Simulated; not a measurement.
# KMgF3, PBE: a self-consistent calculation at fixed positions

Program: an electronic-structure code (development build), plane waves with its own PAW datasets. The cell is strained, with displaced atoms. It was generated, and needn't be a real material.

## Input

Lengths are in Å, energies in eV and positions fractional. Keys for the starting density, mixing and convergence are left out.

```yaml
crystal:
  lattice:
    - [3.931293, 0.03991, -0.044535]
    - [0.03991, 4.005517, 0.052032]
    - [-0.044535, 0.052032, 3.994634]
  atoms:
    - { symbol: K, position: [0.547339, 0.561506, 0.536575] }
    - { symbol: Mg, position: [0.018796, 0.950504, 0.999935] }
    - { symbol: F, position: [0.545562, 0.039551, 0.985718] }
    - { symbol: F, position: [0.030671, 0.524548, 0.026263] }
    - { symbol: F, position: [0.996881, 0.97656, 0.503671] }
kpoints:
  mp_grid: { grid: [5, 5, 5], shift: [0.0, 0.5, 0.5] }
magnetization:
  spin_polarized: false
scf:
  occupations: { method: fermi_dirac }
  lower_state_search: "off"
hamiltonian:
  pseudopotentials: { kind: paw }
  xc: pbe
basis:
  ecutwfc: 420
```

## Result

- Free energy: -5893.9097 eV per cell, -1178.7819 eV per atom (its zero depends on the PAW datasets)
- Energy extrapolated to zero smearing: -5893.9097 eV per cell
- Valence electrons: 40
- k-points at the start of the run: 63
- Spin: not polarised

Electrons near each atom are the smooth valence density's integral over a sphere (radii in Å: K 1.40, Mg 1.40, F 0.96). The spheres may overlap, only waves up to 11 Å⁻¹ are summed, and the values aren't ionic charges.

| Atom | Electrons |
|---|---|
| K 1 | 7.91 |
| Mg 2 | 10.47 |
| F 3 | 6.76 |
| F 4 | 6.80 |
| F 5 | 6.77 |

Long-wave Fourier components of the smooth valence density, as its integral over the cell times exp(-iG·r), in electrons:

| h k l | d, Å | Re | Im |
|---|---|---|---|
| 0 1 0 | 4.004 | 7.72 | 5.14 |
| 0 0 1 | 3.993 | 7.88 | 1.11 |
| 1 0 0 | 3.930 | 8.17 | 1.60 |
| 0 1 1 | 2.865 | 5.39 | -0.46 |
| 1 1 0 | 2.834 | 6.12 | 3.83 |
| 1 0 -1 | 2.833 | 6.66 | 0.47 |
| 0 1 -1 | 2.791 | 5.64 | -1.34 |
| 1 -1 0 | 2.776 | 5.55 | -2.73 |
| 1 0 1 | 2.769 | 5.33 | -3.95 |
| 1 -1 -1 | 2.317 | -11.7 | -3.33 |
| 1 1 1 | 2.313 | -8.95 | 7.84 |
| 1 1 -1 | 2.309 | -10.1 | 5.56 |
| 1 -1 1 | 2.244 | -11.3 | -0.73 |
| 0 2 0 | 2.002 | 18.0 | -0.66 |

This state isn't known to be the ground state.
